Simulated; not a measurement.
# HoH3Er, r2SCAN: a self-consistent calculation at fixed positions

Program: an electronic-structure code (development build), plane waves with its own PAW datasets. The cell is a known structure type with other elements put in, at an estimated volume. It was generated, and needn't be a real material.

## Input

Lengths are in Å, energies in eV and positions fractional. Keys for the starting density, mixing and convergence are left out.

```yaml
crystal:
  lattice:
    - [3.91275395, 0.0, 0.0]
    - [0.0, 3.91275395, 0.0]
    - [0.0, 0.0, 3.91275395]
  atoms:
    - { symbol: Ho, position: [0.0, 0.0, 0.0], spin: 4.0 }
    - { symbol: H, position: [0.5, 0.0, 0.0] }
    - { symbol: H, position: [0.0, 0.5, 0.0] }
    - { symbol: H, position: [0.0, 0.0, 0.5] }
    - { symbol: Er, position: [0.5, 0.5, 0.5], spin: 3.0 }
kpoints:
  mp_grid: { grid: [5, 5, 5], shift: [0.0, 0.0, 0.0] }
magnetization:
  spin_polarized: true
scf:
  occupations: { method: fermi_dirac, width: 0.0323 }
hamiltonian:
  pseudopotentials: { kind: paw }
  xc: r2scan
basis:
  ecutwfc: 500
```

## Result

- Free energy: -23480.6149 eV per cell, -4696.1230 eV per atom (its zero depends on the PAW datasets)
- Energy extrapolated to zero smearing: -23480.6055 eV per cell
- Valence electrons: 46
- k-points at the start of the run: 63 (the crystal's symmetry wasn't imposed)
- Spin: collinear
- Total spin moment of the cell: about 6.9 μB

Electrons near each atom are the smooth valence density's integral over a sphere (radii in Å: Ho 1.40, H 0.66, Er 1.40). The spheres may overlap, only waves up to 11 Å⁻¹ are summed, and the values aren't ionic charges. The spin moments are the program's own, from other spheres that don't overlap.

| Atom | Electrons | Spin moment, μB |
|---|---|---|
| Ho 1 | 19.26 | 3.84 |
| H 2 | 0.72 | 0.00 |
| H 3 | 0.72 | 0.00 |
| H 4 | 0.72 | 0.00 |
| Er 5 | 19.79 | 2.80 |

Long-wave Fourier components of the smooth valence density, as its integral over the cell times exp(-iG·r), in electrons:

| h k l | d, Å | Re | Im |
|---|---|---|---|
| 0 0 1 | 3.913 | -0.04 | 0.00 |
| 0 1 0 | 3.913 | -0.05 | 0.00 |
| 1 0 0 | 3.913 | -0.04 | 0.00 |
| 0 1 1 | 2.767 | 25.6 | 0.00 |
| 0 1 -1 | 2.767 | 25.5 | 0.00 |
| 1 0 1 | 2.767 | 25.6 | 0.00 |
| 1 0 -1 | 2.767 | 25.5 | 0.00 |
| 1 1 0 | 2.767 | 25.6 | 0.00 |
| 1 -1 0 | 2.767 | 25.5 | 0.00 |
| 1 1 1 | 2.259 | -2.63 | 0.00 |
| 1 1 -1 | 2.259 | -2.62 | 0.00 |
| 1 -1 1 | 2.259 | -2.62 | 0.00 |
| 1 -1 -1 | 2.259 | -2.62 | 0.00 |
| 0 0 2 | 1.956 | 20.5 | 0.00 |

This state isn't known to be the ground state. An open f shell has many self-consistent states, and a run often ends in a higher one.
